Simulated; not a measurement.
# Ge2Au2Y2, a composed functional: a self-consistent calculation at fixed positions

Program: an electronic-structure code (development build), plane waves with its own PAW datasets. The cell is strained, with displaced atoms. It was generated, and needn't be a real material.

## Input

Lengths are in Å, energies in eV and positions fractional. Keys for the starting density, mixing and convergence are left out.

```yaml
crystal:
  lattice:
    - [2.203833, 3.846909, -0.016389]
    - [-2.190309, 3.839101, 0.040475]
    - [-0.09424, 0.023047, 7.163768]
  atoms:
    - { symbol: Ge, position: [0.329346, 0.342814, 0.813267] }
    - { symbol: Ge, position: [0.672743, 0.650283, 0.320244] }
    - { symbol: Au, position: [0.332965, 0.324276, 0.253734] }
    - { symbol: Au, position: [0.675031, 0.656886, 0.746176] }
    - { symbol: "Y", position: [0.005344, 0.99384, 0.030997] }
    - { symbol: "Y", position: [0.987915, 0.022269, 0.527919] }
kpoints:
  mp_grid: { grid: [5, 5, 3], shift: [0.0, 0.5, 0.5] }
magnetization:
  spin_polarized: false
scf:
  occupations: { method: gaussian, width: 0.0127 }
  lower_state_search: "off"
hamiltonian:
  pseudopotentials: { kind: paw }
  xc: { exchange: { rpbe: 0.39, pbe: 0.61 }, correlation: pbe }
basis:
  ecutwfc: 420
```

## Result

- Free energy: -42611.5448 eV per cell, -7101.9241 eV per atom (its zero depends on the PAW datasets)
- Energy extrapolated to zero smearing: -42611.5446 eV per cell
- Valence electrons: 88
- k-points at the start of the run: 38
- Spin: not polarised

Electrons near each atom are the smooth valence density's integral over a sphere (radii in Å: Ge 1.40, Au 1.40, Y 1.40). The spheres may overlap, only waves up to 11 Å⁻¹ are summed, and the values aren't ionic charges.

| Atom | Electrons |
|---|---|
| Ge 1 | 13.16 |
| Ge 2 | 13.18 |
| Au 3 | 18.09 |
| Au 4 | 18.08 |
| Y 5 | 8.89 |
| Y 6 | 8.95 |

Long-wave Fourier components of the smooth valence density, as the integral over the cell of the density times exp(-iG·r), in electrons:

| h k l | d, Å | Re | Im |
|---|---|---|---|
| 0 0 1 | 7.162 | -1.38 | 0.06 |
| 1 1 0 | 3.843 | -11.3 | -1.05 |
| 1 0 0 | 3.820 | -10.4 | 0.69 |
| 0 1 0 | 3.808 | -13.2 | -1.80 |
| 0 0 2 | 3.581 | -29.2 | 11.2 |
| 0 1 1 | 3.399 | -5.87 | -7.11 |
| 1 0 -1 | 3.398 | 6.61 | -8.41 |
| 1 1 1 | 3.395 | 5.66 | 8.29 |
| 1 1 -1 | 3.377 | -4.89 | 7.67 |
| 1 0 1 | 3.344 | -5.66 | -7.82 |
| 0 1 -1 | 3.327 | 7.14 | -4.65 |
| 0 1 2 | 2.643 | 25.7 | -9.95 |
| 1 0 -2 | 2.638 | 23.2 | 9.94 |
| 1 1 2 | 2.628 | 23.9 | -9.60 |

This state isn't known to be the ground state.
